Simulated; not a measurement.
# Cr2F10Ca2, PBE: a self-consistent calculation at fixed positions

Program: an electronic-structure code (development build), plane waves with its own PAW datasets. The cell is disordered. It was generated, and needn't be a real material.

## Input

Lengths are in Å, energies in eV and positions fractional. Keys for the starting density, mixing and convergence are left out.

```yaml
crystal:
  lattice:
    - [5.208293, -0.040163, -0.644468]
    - [-0.046463, 6.476606, -0.020311]
    - [-0.176885, -0.414036, 6.007866]
  atoms:
    - { symbol: Cr, position: [0.132025, 0.659274, 0.108003] }
    - { symbol: Cr, position: [0.758865, 0.039268, 0.097667] }
    - { symbol: F, position: [0.968506, 0.857722, 0.415196] }
    - { symbol: F, position: [0.866385, 0.742727, 0.755297] }
    - { symbol: F, position: [0.28168, 0.487004, 0.760809] }
    - { symbol: F, position: [0.894714, 0.432136, 0.801688] }
    - { symbol: Ca, position: [0.676937, 0.503021, 0.377967] }
    - { symbol: Ca, position: [0.518853, 0.017161, 0.564315] }
    - { symbol: F, position: [0.118775, 0.288072, 0.157101] }
    - { symbol: F, position: [0.26774, 0.023881, 0.13791] }
    - { symbol: F, position: [0.171561, 0.240503, 0.859594] }
    - { symbol: F, position: [0.664851, 0.6749, 0.968725] }
    - { symbol: F, position: [0.138451, 0.290665, 0.467988] }
    - { symbol: F, position: [0.216407, 0.766662, 0.749664] }
kpoints:
  mp_grid: { grid: [4, 3, 3], shift: [0.0, 0.0, 0.0] }
magnetization:
  spin_polarized: false
scf:
  occupations: { method: gaussian, width: 0.0914 }
  lower_state_search: "off"
hamiltonian:
  pseudopotentials: { kind: paw }
  xc: pbe
basis:
  ecutwfc: 420
```

## Result

- Free energy: -18452.0756 eV per cell, -1318.0054 eV per atom (its zero depends on the PAW datasets)
- Energy extrapolated to zero smearing: -18452.0114 eV per cell
- Valence electrons: 118
- k-points at the start of the run: 19
- Spin: not polarised

Electrons near each atom are the smooth valence density's integral over a sphere (radii in Å: Cr 1.40, F 0.96, Ca 1.40). The spheres may overlap, only waves up to 11 Å⁻¹ are summed, and the values aren't ionic charges.

| Atom | Electrons |
|---|---|
| Cr 1 | 12.52 |
| Cr 2 | 12.55 |
| F 3 | 6.60 |
| F 4 | 6.61 |
| F 5 | 6.50 |
| F 6 | 6.60 |
| Ca 7 | 8.23 |
| Ca 8 | 8.22 |
| F 9 | 6.57 |
| F 10 | 6.60 |
| F 11 | 6.51 |
| F 12 | 6.58 |
| F 13 | 6.58 |
| F 14 | 6.57 |

Long-wave Fourier components of the smooth valence density, as its integral over the cell times exp(-iG·r), in electrons:

| h k l | d, Å | Re | Im |
|---|---|---|---|
| 0 1 0 | 6.458 | -2.12 | 7.31 |
| 0 0 1 | 5.939 | 15.4 | 0.20 |
| 1 0 0 | 5.186 | 21.5 | -7.66 |
| 0 1 -1 | 4.544 | 4.90 | 16.1 |
| 1 0 -1 | 4.240 | 4.10 | -0.31 |
| 0 1 1 | 4.217 | -6.23 | -7.19 |
| 1 -1 0 | 4.095 | 1.09 | 4.25 |
| 1 1 0 | 3.994 | -16.3 | 6.15 |
| 1 0 1 | 3.641 | 10.4 | -4.10 |
| 1 1 -1 | 3.598 | -0.53 | 10.8 |
| 1 -1 -1 | 3.493 | -2.99 | 12.2 |
| 1 -1 1 | 3.262 | -4.05 | 7.17 |
| 0 2 0 | 3.229 | -0.19 | -4.97 |
| 1 1 1 | 3.089 | 0.82 | -4.70 |

This state isn't known to be the ground state.
